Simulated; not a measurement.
# NaBeSi3, PBE: a self-consistent calculation at fixed positions

Program: an electronic-structure code (development build), plane waves with its own PAW datasets. The cell is a known structure type with other elements put in, at an estimated volume, with no exact symmetry. It was generated, and needn't be a real material.

## Input

Lengths are in Å, energies in eV and positions fractional. Keys for the starting density, mixing and convergence are left out.

```yaml
crystal:
  lattice:
    - [3.76649901, -0.01171281, -0.00353341]
    - [-0.01171281, 3.74445473, -0.02223103]
    - [-0.00353341, -0.02223103, 3.74413953]
  atoms:
    - { symbol: Na, position: [0.510161, 0.51115, 0.474909] }
    - { symbol: Be, position: [0.971872, 0.020097, 0.989735] }
    - { symbol: Si, position: [0.001046, 0.974558, 0.488752] }
    - { symbol: Si, position: [0.500034, 0.988742, 0.985985] }
    - { symbol: Si, position: [0.036562, 0.522425, 0.962519] }
kpoints:
  mp_grid: { grid: [5, 5, 5], shift: [0.0, 0.0, 0.0] }
magnetization:
  spin_polarized: false
scf:
  occupations: { method: fermi_dirac }
  lower_state_search: "off"
hamiltonian:
  pseudopotentials: { kind: paw }
  xc: pbe
basis:
  ecutwfc: 420
```

## Result

- Free energy: -3478.3571 eV per cell, -695.6714 eV per atom (its zero depends on the PAW datasets)
- Energy extrapolated to zero smearing: -3478.3294 eV per cell
- Valence electrons: 23
- k-points at the start of the run: 63
- Spin: not polarised

Electrons near each atom are the smooth valence density's integral over a sphere (radii in Å: Na 1.40, Be 1.31, Si 1.40). The spheres may overlap, only waves up to 11 Å⁻¹ are summed, and the values aren't ionic charges.

| Atom | Electrons |
|---|---|
| Na 1 | 9.06 |
| Be 2 | 4.32 |
| Si 3 | 4.12 |
| Si 4 | 4.12 |
| Si 5 | 4.13 |

Long-wave Fourier components of the smooth valence density, as its integral over the cell times exp(-iG·r), in electrons:

| h k l | d, Å | Re | Im |
|---|---|---|---|
| 1 0 0 | 3.766 | -4.39 | 0.22 |
| 0 1 0 | 3.744 | -4.35 | 1.06 |
| 0 0 1 | 3.744 | -4.30 | -0.61 |
| 1 -1 0 | 2.664 | 6.08 | 0.23 |
| 0 1 -1 | 2.663 | 6.03 | -1.33 |
| 1 0 -1 | 2.658 | 5.87 | -1.51 |
| 1 0 1 | 2.653 | 6.06 | 0.64 |
| 1 1 0 | 2.647 | 6.12 | -0.45 |
| 0 1 1 | 2.632 | 6.08 | 0.40 |
| 1 -1 1 | 2.178 | -5.88 | -0.79 |
| 1 1 -1 | 2.171 | -5.61 | 1.72 |
| 1 -1 -1 | 2.163 | -5.80 | 1.09 |
| 1 1 1 | 2.151 | -5.81 | -0.13 |
| 2 0 0 | 1.883 | 4.90 | -0.55 |

This state isn't known to be the ground state.
